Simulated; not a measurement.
# VF6AgP2, a composed functional: a self-consistent calculation at fixed positions

Program: an electronic-structure code (development build), plane waves with its own PAW datasets. The cell is a known structure type with other elements put in, at an estimated volume. It was generated, and needn't be a real material.

## Input

Lengths are in Å, energies in eV and positions fractional. Keys for the starting density, mixing and convergence are left out.

```yaml
crystal:
  lattice:
    - [5.311744, 0.0, 0.0]
    - [2.655872, -4.616431, 0.0]
    - [1.69268, 0.0, -5.599371]
  atoms:
    - { symbol: V, position: [0.327, 0.346, 0.0] }
    - { symbol: F, position: [0.3872, 0.6594, 0.7402] }
    - { symbol: F, position: [0.9534, 0.6594, 0.2598] }
    - { symbol: Ag, position: [0.668, 0.664, 0.0] }
    - { symbol: F, position: [0.7231, 0.0476, 0.7484] }
    - { symbol: F, position: [0.2293, 0.0476, 0.2516] }
    - { symbol: P, position: [0.0511, 0.0, 0.8354] }
    - { symbol: P, position: [0.9489, 0.0, 0.1646] }
    - { symbol: F, position: [0.5641, 0.3214, 0.2547] }
    - { symbol: F, position: [0.1145, 0.3214, 0.7453] }
kpoints:
  mp_grid: { grid: [2, 2, 2], shift: [0, 0, 0] }
magnetization:
  spin_polarized: false
scf:
  occupations: { method: fermi_dirac }
hamiltonian:
  pseudopotentials: { kind: paw }
  xc:
    exchange: pbe
    correlation: pbe
    exx: { coeff: 0.369, omega: 0.263 }
basis:
  ecutwfc: 420
```

## Result

The hybrid ran on the mesh above. Its free energy and density were then corrected to a 4×4×3 mesh, by adding the change that a PBE run showed between the two meshes.

- Free energy: -16856.3731 eV per cell, -1685.6373 eV per atom (its zero depends on the PAW datasets)
- Valence electrons: 84
- k-points at the start of the run: 6
- Spin: not polarised

Electrons near each atom are the smooth valence density's integral over a sphere (radii in Å: V 1.40, F 0.96, Ag 1.40, P 1.39). The spheres may overlap, only waves up to 11 Å⁻¹ are summed, and the values aren't ionic charges.

| Atom | Electrons |
|---|---|
| V 1 | 11.80 |
| F 2 | 6.78 |
| F 3 | 6.78 |
| Ag 4 | 17.96 |
| F 5 | 6.78 |
| F 6 | 6.78 |
| P 7 | 5.82 |
| P 8 | 5.82 |
| F 9 | 6.77 |
| F 10 | 6.77 |

Long-wave Fourier components of the smooth valence density, as its integral over the cell times exp(-iG·r), in electrons:

| h k l | d, Å | Re | Im |
|---|---|---|---|
| 0 0 1 | 5.599 | 29.9 | 0.00 |
| 0 1 0 | 4.616 | -8.01 | 0.53 |
| 1 0 0 | 4.454 | -6.81 | 0.64 |
| 1 1 0 | 4.454 | -6.81 | -0.64 |
| 1 0 1 | 4.017 | -7.72 | 2.60 |
| 1 1 1 | 4.017 | -7.72 | -2.60 |
| 0 1 1 | 3.562 | -9.43 | 4.39 |
| 0 1 -1 | 3.562 | -9.43 | 4.39 |
| 1 0 -1 | 3.121 | -9.32 | 5.96 |
| 1 1 -1 | 3.121 | -9.32 | -5.96 |
| 0 0 2 | 2.800 | -12.0 | 0.00 |
| 1 0 2 | 2.698 | -10.1 | 7.17 |
| 1 1 2 | 2.698 | -10.1 | -7.17 |
| 1 -1 0 | 2.633 | 20.5 | 0.50 |

This state isn't known to be the ground state.
